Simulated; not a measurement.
# InAg3, a composed functional: a self-consistent calculation at fixed positions

Program: an electronic-structure code (development build), plane waves with its own PAW datasets. The cell matches entry 1510013 of the Crystallography Open Database, at 1.018 times its volume per atom.

## Input

Lengths are in Å, energies in eV and positions fractional. Keys for the starting density, mixing and convergence are left out.

```yaml
crystal:
  lattice:
    - [4.16832201, 0.0, 0.0]
    - [0.0, 4.16832201, 0.0]
    - [0.0, 0.0, 4.16832201]
  atoms:
    - { symbol: In, position: [0.0, 0.0, 0.0] }
    - { symbol: Ag, position: [0.0, 0.5, 0.5] }
    - { symbol: Ag, position: [0.5, 0.0, 0.5] }
    - { symbol: Ag, position: [0.5, 0.5, 0.0] }
kpoints:
  mp_grid: { grid: [4, 4, 4], shift: [0.0, 0.0, 0.0] }
magnetization:
  spin_polarized: false
scf:
  occupations: { method: fermi_dirac, width: 0.0131 }
  lower_state_search: "off"
hamiltonian:
  pseudopotentials: { kind: paw }
  xc: { exchange: r2scan, correlation: pbe }
basis:
  ecutwfc: 500
```

## Result

- Free energy: -28422.5071 eV per cell, -7105.6268 eV per atom (its zero depends on the PAW datasets)
- Energy extrapolated to zero smearing: -28422.5037 eV per cell
- Valence electrons: 70
- k-points at the start of the run: 10
- Spin: not polarised

Electrons near each atom are the smooth valence density's integral over a sphere (radii in Å: In 1.40, Ag 1.40). The spheres may overlap, only waves up to 11 Å⁻¹ are summed, and the values aren't ionic charges.

| Atom | Electrons |
|---|---|
| In 1 | 11.49 |
| Ag 2 | 18.11 |
| Ag 3 | 18.11 |
| Ag 4 | 18.11 |

Long-wave Fourier components of the smooth valence density, as its integral over the cell times exp(-iG·r), in electrons:

| h k l | d, Å | Re | Im |
|---|---|---|---|
| 0 0 1 | 4.168 | -5.68 | 0.00 |
| 0 1 0 | 4.168 | -5.68 | 0.00 |
| 1 0 0 | 4.168 | -5.68 | 0.00 |
| 0 1 1 | 2.947 | -5.05 | 0.00 |
| 0 1 -1 | 2.947 | -5.05 | 0.00 |
| 1 0 1 | 2.947 | -5.05 | 0.00 |
| 1 0 -1 | 2.947 | -5.05 | 0.00 |
| 1 1 0 | 2.947 | -5.05 | 0.00 |
| 1 -1 0 | 2.947 | -5.05 | 0.00 |
| 1 1 1 | 2.407 | 37.3 | 0.00 |
| 1 1 -1 | 2.407 | 37.3 | 0.00 |
| 1 -1 1 | 2.407 | 37.3 | 0.00 |
| 1 -1 -1 | 2.407 | 37.3 | 0.00 |
| 0 0 2 | 2.084 | 31.6 | 0.00 |

This state isn't known to be the ground state.
